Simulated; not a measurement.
# Tl3Er3Pd3, a composed functional: a self-consistent calculation at fixed positions

Program: an electronic-structure code (development build), plane waves with its own PAW datasets. The cell is strained, with displaced atoms. It was generated, and needn't be a real material.

## Input

Lengths are in Å, energies in eV and positions fractional. Keys for the starting density, mixing and convergence are left out.

```yaml
crystal:
  lattice:
    - [7.71591, -0.015634, -0.000341]
    - [-3.871495, 6.685942, 0.010192]
    - [-0.000163, 0.005548, 3.704708]
  atoms:
    - { symbol: Tl, position: [0.223832, 0.013589, 0.93855] }
    - { symbol: Tl, position: [0.765022, 0.768411, 0.003969] }
    - { symbol: Tl, position: [0.033776, 0.251922, 0.013414] }
    - { symbol: Er, position: [0.59792, 0.00671, 0.474687] }
    - { symbol: Er, position: [0.448453, 0.474725, 0.48821] }
    - { symbol: Er, position: [0.97332, 0.596597, 0.49878] }
    - { symbol: Pd, position: [0.297764, 0.643035, 0.050349] }
    - { symbol: Pd, position: [0.644613, 0.359466, 0.037353] }
    - { symbol: Pd, position: [0.986183, 0.978394, 0.474685] }
kpoints:
  mp_grid: { grid: [3, 3, 5], shift: [0.5, 0.5, 0.5] }
magnetization:
  spin_polarized: false
scf:
  occupations: { method: fermi_dirac }
  lower_state_search: "off"
hamiltonian:
  pseudopotentials: { kind: paw }
  xc: { exchange: pbe, correlation: lda }
basis:
  ecutwfc: 420
```

## Result

- Free energy: -92190.5494 eV per cell, -10243.3944 eV per atom (its zero depends on the PAW datasets)
- Energy extrapolated to zero smearing: -92189.7052 eV per cell
- Valence electrons: 159
- k-points at the start of the run: 23
- Spin: not polarised

Electrons near each atom are the smooth valence density's integral over a sphere (radii in Å: Tl 1.40, Er 1.40, Pd 1.40). The spheres may overlap, only waves up to 11 Å⁻¹ are summed, and the values aren't ionic charges.

| Atom | Electrons |
|---|---|
| Tl 1 | 11.62 |
| Tl 2 | 11.78 |
| Tl 3 | 11.56 |
| Er 4 | 20.02 |
| Er 5 | 20.21 |
| Er 6 | 20.13 |
| Pd 7 | 17.44 |
| Pd 8 | 17.44 |
| Pd 9 | 17.93 |

Long-wave Fourier components of the smooth valence density, as its integral over the cell times exp(-iG·r), in electrons:

| h k l | d, Å | Re | Im |
|---|---|---|---|
| 1 -1 0 | 6.693 | 8.54 | -2.77 |
| 0 1 0 | 6.678 | -8.15 | 8.72 |
| 1 0 0 | 6.669 | -0.19 | 4.87 |
| 1 -2 0 | 3.863 | 7.08 | 12.2 |
| 2 -1 0 | 3.858 | 17.2 | -13.3 |
| 1 1 0 | 3.849 | 16.8 | 17.4 |
| 0 0 1 | 3.705 | -11.7 | -11.2 |
| 2 -2 0 | 3.346 | 11.7 | -1.55 |
| 0 2 0 | 3.339 | 35.0 | -6.91 |
| 2 0 0 | 3.335 | 23.3 | -7.29 |
| 0 1 1 | 3.244 | -6.34 | -4.19 |
| 1 -1 -1 | 3.243 | -7.41 | -2.90 |
| 1 0 1 | 3.241 | 0.33 | -6.47 |
| 1 -1 1 | 3.239 | 2.74 | 1.59 |

This state isn't known to be the ground state.
